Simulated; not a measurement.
# Nb2N2, r2SCAN with spin-orbit coupling: a self-consistent calculation at fixed positions

Program: an electronic-structure code (development build), plane waves with its own PAW datasets. The cell is strained, with displaced atoms. It was generated, and needn't be a real material.

## Input

Lengths are in Å, energies in eV and positions fractional. Keys for the starting density, mixing and convergence are left out.

```yaml
crystal:
  lattice:
    - [-2.056504, 0.107422, 2.150901]
    - [2.161143, 0.048648, 2.25554]
    - [-0.058774, 4.374564, 0.15607]
  atoms:
    - { symbol: Nb, position: [0.981691, 0.010697, 0.499965], spin: 1, spin_axis: [-0.01343, 0.99927, 0.03565] }
    - { symbol: Nb, position: [0.485909, 0.506063, 0.997653], spin: 1, spin_axis: [-0.01343, 0.99927, 0.03565] }
    - { symbol: "N", position: [0.992134, 0.970435, 0.002848] }
    - { symbol: "N", position: [0.485712, 0.511621, 0.512587] }
kpoints:
  mp_grid: { grid: [6, 6, 4], shift: [0.5, 0.5, 0.5] }
magnetization:
  noncollinear: true
  spin_orbit: true
scf:
  occupations: { method: methfessel_paxton, width: 0.0301 }
hamiltonian:
  pseudopotentials: { kind: paw_fr }
  xc: r2scan
basis:
  ecutwfc: 500
```

## Result

- Free energy: -9890.1360 eV per cell, -2472.5340 eV per atom (its zero depends on the PAW datasets)
- Energy extrapolated to zero smearing: -9890.1360 eV per cell
- Valence electrons: 36
- k-points at the start of the run: 144
- Spin: spinor wavefunctions, with every site's spin moment under 0.01 μB

Electrons near each atom are the smooth valence density's integral over a sphere (radii in Å: Nb 1.40, N 1.02). The spheres may overlap, only waves up to 11 Å⁻¹ are summed, and the values aren't ionic charges.

| Atom | Electrons |
|---|---|
| Nb 1 | 11.92 |
| Nb 2 | 11.97 |
| N 3 | 5.22 |
| N 4 | 5.21 |

Long-wave Fourier components of the smooth valence density, as the integral over the cell of the density times exp(-iG·r), in electrons:

| h k l | d, Å | Re | Im |
|---|---|---|---|
| 0 0 1 | 4.365 | 0.01 | 0.39 |
| 0 1 0 | 3.120 | -0.06 | 0.71 |
| 1 0 0 | 2.968 | -0.01 | 0.04 |
| 0 1 1 | 2.574 | -5.36 | 0.57 |
| 1 0 1 | 2.538 | -5.07 | -1.10 |
| 0 1 -1 | 2.504 | -5.05 | 1.28 |
| 1 0 -1 | 2.378 | -4.53 | -0.29 |
| 1 1 0 | 2.197 | 13.7 | 1.05 |
| 0 0 2 | 2.182 | 13.6 | -0.34 |
| 1 -1 0 | 2.106 | 12.6 | 1.31 |
| 1 1 1 | 2.022 | -0.05 | 0.69 |
| 1 -1 1 | 1.920 | 0.00 | -0.60 |
| 1 1 -1 | 1.908 | -0.05 | 0.24 |
| 1 -1 -1 | 1.875 | 0.08 | -0.91 |

This state isn't known to be the ground state.
